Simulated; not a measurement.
# WAu, a composed functional: a self-consistent calculation at fixed positions

Program: an electronic-structure code (development build), plane waves with its own PAW datasets. The cell is a known structure type with other elements put in, at an estimated volume. It was generated, and needn't be a real material.

## Input

Lengths are in Å, energies in eV and positions fractional. Keys for the starting density, mixing and convergence are left out.

```yaml
crystal:
  lattice:
    - [3.36085013, 0.0, 0.0]
    - [-1.68042506, 2.91058364, 0.0]
    - [0.0, 0.0, 3.28061779]
  atoms:
    - { symbol: W, position: [0.0, 0.0, 0.0] }
    - { symbol: Au, position: [0.66667, 0.33333, 0.5] }
kpoints:
  mp_grid: { grid: [6, 6, 6], shift: [0.0, 0.0, 0.5] }
magnetization:
  spin_polarized: false
scf:
  occupations: { method: fermi_dirac }
  lower_state_search: "off"
hamiltonian:
  pseudopotentials: { kind: paw }
  xc:
    exchange: { pbe: { weight: 1.0, kappa: 0.628, mu: 0.1187 } }
    correlation: { pbe: { weight: 1.0, beta: 0.0372 } }
basis:
  ecutwfc: 420
```

## Result

- Free energy: -23256.4268 eV per cell, -11628.2134 eV per atom (its zero depends on the PAW datasets)
- Energy extrapolated to zero smearing: -23256.3784 eV per cell
- Valence electrons: 33
- k-points at the start of the run: 21
- Spin: not polarised

Electrons near each atom are the smooth valence density's integral over a sphere (radii in Å: W 1.40, Au 1.40). The spheres may overlap, only waves up to 11 Å⁻¹ are summed, and the values aren't ionic charges.

| Atom | Electrons |
|---|---|
| W 1 | 12.76 |
| Au 2 | 18.54 |

Long-wave Fourier components of the smooth valence density, as its integral over the cell times exp(-iG·r), in electrons:

| h k l | d, Å | Re | Im |
|---|---|---|---|
| 0 0 1 | 3.281 | -4.46 | 0.00 |
| 0 1 0 | 2.911 | 1.39 | -9.80 |
| 1 0 0 | 2.911 | 1.39 | 9.80 |
| 1 -1 0 | 2.911 | 1.39 | -9.80 |
| 0 1 1 | 2.177 | 8.57 | 6.90 |
| 0 1 -1 | 2.177 | 8.57 | 6.90 |
| 1 0 1 | 2.177 | 8.57 | -6.90 |
| 1 0 -1 | 2.177 | 8.57 | -6.90 |
| 1 -1 1 | 2.177 | 8.57 | 6.90 |
| 1 -1 -1 | 2.177 | 8.57 | 6.90 |
| 1 1 0 | 1.680 | 7.60 | 0.00 |
| 1 -2 0 | 1.680 | 7.60 | 0.00 |
| 2 -1 0 | 1.680 | 7.60 | 0.00 |
| 0 0 2 | 1.640 | 7.10 | 0.00 |

This state isn't known to be the ground state.
